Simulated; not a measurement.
# Mn4Sb4S8Br4, PBE: a self-consistent calculation at fixed positions

Program: an electronic-structure code (development build), plane waves with its own PAW datasets. The cell is a crystal's, with a point defect. It was generated, and needn't be a real material.

## Input

Lengths are in Å, energies in eV and positions fractional. Keys for the starting density, mixing and convergence are left out.

```yaml
crystal:
  lattice:
    - [-0.134034, 7.873263, -0.049664]
    - [6.216626, -2.078555, -0.003209]
    - [0.186922, 0.058887, -9.690051]
  atoms:
    - { symbol: Mn, position: [0.010393, 0.014704, 0.507946] }
    - { symbol: Mn, position: [0.489159, 0.017148, 0.506702] }
    - { symbol: Sb, position: [0.147889, 0.574366, 0.808222] }
    - { symbol: Sb, position: [0.641588, 0.57395, 0.812519] }
    - { symbol: Sb, position: [0.363939, 0.426095, 0.193026] }
    - { symbol: S, position: [0.832987, 0.413747, 0.188631] }
    - { symbol: S, position: [0.475845, 0.850297, 0.757855] }
    - { symbol: S, position: [0.967341, 0.85343, 0.775118] }
    - { symbol: S, position: [0.042936, 0.151574, 0.249516] }
    - { symbol: S, position: [0.529, 0.141204, 0.234604] }
    - { symbol: Br, position: [0.173958, 0.728529, 0.428927] }
    - { symbol: Br, position: [0.687744, 0.757235, 0.429795] }
    - { symbol: Br, position: [0.307748, 0.260838, 0.56302] }
    - { symbol: Br, position: [0.81137, 0.261178, 0.56466] }
    - { symbol: Sb, position: [0.198163, 0.733318, 0.038355] }
    - { symbol: S, position: [0.665016, 0.710156, 0.057866] }
    - { symbol: S, position: [0.320344, 0.275055, 0.945667] }
    - { symbol: S, position: [0.828916, 0.285734, 0.962626] }
    - { symbol: Mn, position: [0.995928, 0.982999, 0.003696] }
    - { symbol: Mn, position: [0.510057, 0.001504, 0.00078] }
kpoints:
  mp_grid: { grid: [3, 3, 2], shift: [0.5, 0.5, 0.0] }
magnetization:
  spin_polarized: false
scf:
  occupations: { method: fermi_dirac }
  lower_state_search: "off"
hamiltonian:
  pseudopotentials: { kind: paw }
  xc: pbe
total_charge: 1
basis:
  ecutwfc: 420
```

## Result

- Free energy: -59886.9966 eV per cell, -2994.3498 eV per atom (its zero depends on the PAW datasets)
- Energy extrapolated to zero smearing: -59886.4693 eV per cell
- Valence electrons: 195
- k-points at the start of the run: 10
- Spin: not polarised

Electrons near each atom are the smooth valence density's integral over a sphere (radii in Å: Mn 1.40, Sb 1.40, S 1.32, Br 1.40). The spheres may overlap, only waves up to 11 Å⁻¹ are summed, and the values aren't ionic charges.

| Atom | Electrons |
|---|---|
| Mn 1 | 14.03 |
| Mn 2 | 13.99 |
| Sb 3 | 13.07 |
| Sb 4 | 12.86 |
| Sb 5 | 12.89 |
| S 6 | 4.95 |
| S 7 | 5.23 |
| S 8 | 5.25 |
| S 9 | 5.10 |
| S 10 | 5.13 |
| Br 11 | 5.97 |
| Br 12 | 5.97 |
| Br 13 | 6.06 |
| Br 14 | 5.99 |
| Sb 15 | 13.31 |
| S 16 | 5.20 |
| S 17 | 5.19 |
| S 18 | 5.12 |
| Mn 19 | 14.15 |
| Mn 20 | 14.25 |

Long-wave Fourier components of the smooth valence density, as its integral over the cell times exp(-iG·r), in electrons:

| h k l | d, Å | Re | Im |
|---|---|---|---|
| 0 0 1 | 9.689 | 25.1 | 5.93 |
| 1 0 0 | 7.423 | -4.15 | -15.0 |
| 0 1 0 | 6.179 | 21.5 | 9.98 |
| 1 0 1 | 5.947 | -6.98 | -1.87 |
| 1 0 -1 | 5.840 | 5.28 | -11.2 |
| 1 -1 0 | 5.793 | 0.16 | -0.14 |
| 0 1 1 | 5.263 | -31.1 | 7.61 |
| 0 1 -1 | 5.158 | 0.97 | 18.6 |
| 1 -1 -1 | 4.986 | -6.47 | 4.84 |
| 1 -1 1 | 4.959 | -3.17 | -5.19 |
| 0 0 2 | 4.845 | 39.1 | 0.22 |
| 1 1 0 | 4.121 | 8.71 | 10.1 |
| 1 0 2 | 4.092 | 0.88 | 1.00 |
| 1 0 -2 | 4.023 | 11.7 | -5.78 |

This state isn't known to be the ground state.
